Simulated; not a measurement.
# Be2B4Zn4Sc4, r2SCAN: a self-consistent calculation at fixed positions

Program: an electronic-structure code (development build), plane waves with its own PAW datasets. The cell is a stack of two films. It was generated, and needn't be a real material.

## Input

Lengths are in Å, energies in eV and positions fractional. Keys for the starting density, mixing and convergence are left out.

```yaml
crystal:
  lattice:
    - [3.025273, -0.041673, 0.003691]
    - [0.043803, -3.262029, -0.023863]
    - [0.024534, 0.150896, 20.362965]
  atoms:
    - { symbol: Be, position: [0.872891, 0.868957, 0.088188] }
    - { symbol: Be, position: [0.367457, 0.915915, 0.189275] }
    - { symbol: B, position: [0.868633, 0.370592, 0.017541] }
    - { symbol: B, position: [0.332866, 0.386754, 0.117483] }
    - { symbol: B, position: [0.336487, 0.395142, 0.052653] }
    - { symbol: B, position: [0.839514, 0.397177, 0.154393] }
    - { symbol: Zn, position: [0.629588, 0.258245, 0.27787] }
    - { symbol: Zn, position: [0.606215, 0.264853, 0.46375] }
    - { symbol: Zn, position: [0.661967, 0.281665, 0.650031] }
    - { symbol: Zn, position: [0.661186, 0.254249, 0.835151] }
    - { symbol: Sc, position: [0.158096, 0.74947, 0.372841] }
    - { symbol: Sc, position: [0.155437, 0.72655, 0.551695] }
    - { symbol: Sc, position: [0.164248, 0.760412, 0.740542] }
    - { symbol: Sc, position: [0.135662, 0.78366, 0.919239] }
kpoints:
  mp_grid: { grid: [6, 6, 1], shift: [0.0, 0.0, 0.0] }
magnetization:
  spin_polarized: false
scf:
  occupations: { method: fermi_dirac, width: 0.0102 }
  lower_state_search: "off"
hamiltonian:
  pseudopotentials: { kind: paw }
  xc: r2scan
basis:
  ecutwfc: 500
```

## Result

- Free energy: -22674.9784 eV per cell, -1619.6413 eV per atom (its zero depends on the PAW datasets)
- Energy extrapolated to zero smearing: -22674.9769 eV per cell
- Valence electrons: 108
- k-points at the start of the run: 20
- Spin: not polarised

Electrons near each atom are the smooth valence density's integral over a sphere (radii in Å: Be 1.31, B 1.15, Zn 1.40, Sc 1.40). The spheres may overlap, only waves up to 11 Å⁻¹ are summed, and the values aren't ionic charges.

| Atom | Electrons |
|---|---|
| Be 1 | 2.14 |
| Be 2 | 1.81 |
| B 3 | 3.08 |
| B 4 | 3.95 |
| B 5 | 3.86 |
| B 6 | 3.14 |
| Zn 7 | 11.29 |
| Zn 8 | 11.45 |
| Zn 9 | 11.35 |
| Zn 10 | 11.45 |
| Sc 11 | 9.47 |
| Sc 12 | 9.47 |
| Sc 13 | 9.45 |
| Sc 14 | 9.47 |

Long-wave Fourier components of the smooth valence density, as its integral over the cell times exp(-iG·r), in electrons:

| h k l | d, Å | Re | Im |
|---|---|---|---|
| 0 0 1 | 20.361 | -11.6 | 8.70 |
| 0 0 2 | 10.181 | -2.74 | 9.25 |
| 0 0 3 | 6.787 | -1.50 | 1.36 |
| 0 0 4 | 5.090 | -3.46 | -2.01 |
| 0 0 5 | 4.072 | -10.3 | -8.17 |
| 0 0 6 | 3.393 | -0.26 | 5.56 |
| 0 1 0 | 3.261 | -6.48 | -12.2 |
| 0 1 -1 | 3.227 | 5.09 | 0.63 |
| 0 1 1 | 3.212 | -4.06 | 3.64 |
| 0 1 -2 | 3.119 | 0.97 | 2.12 |
| 0 1 2 | 3.092 | -5.07 | 12.5 |
| 1 0 0 | 3.024 | -6.95 | 5.07 |
| 1 0 1 | 2.993 | 6.36 | 1.57 |
| 1 0 -1 | 2.990 | 5.50 | -6.03 |

This state isn't known to be the ground state.
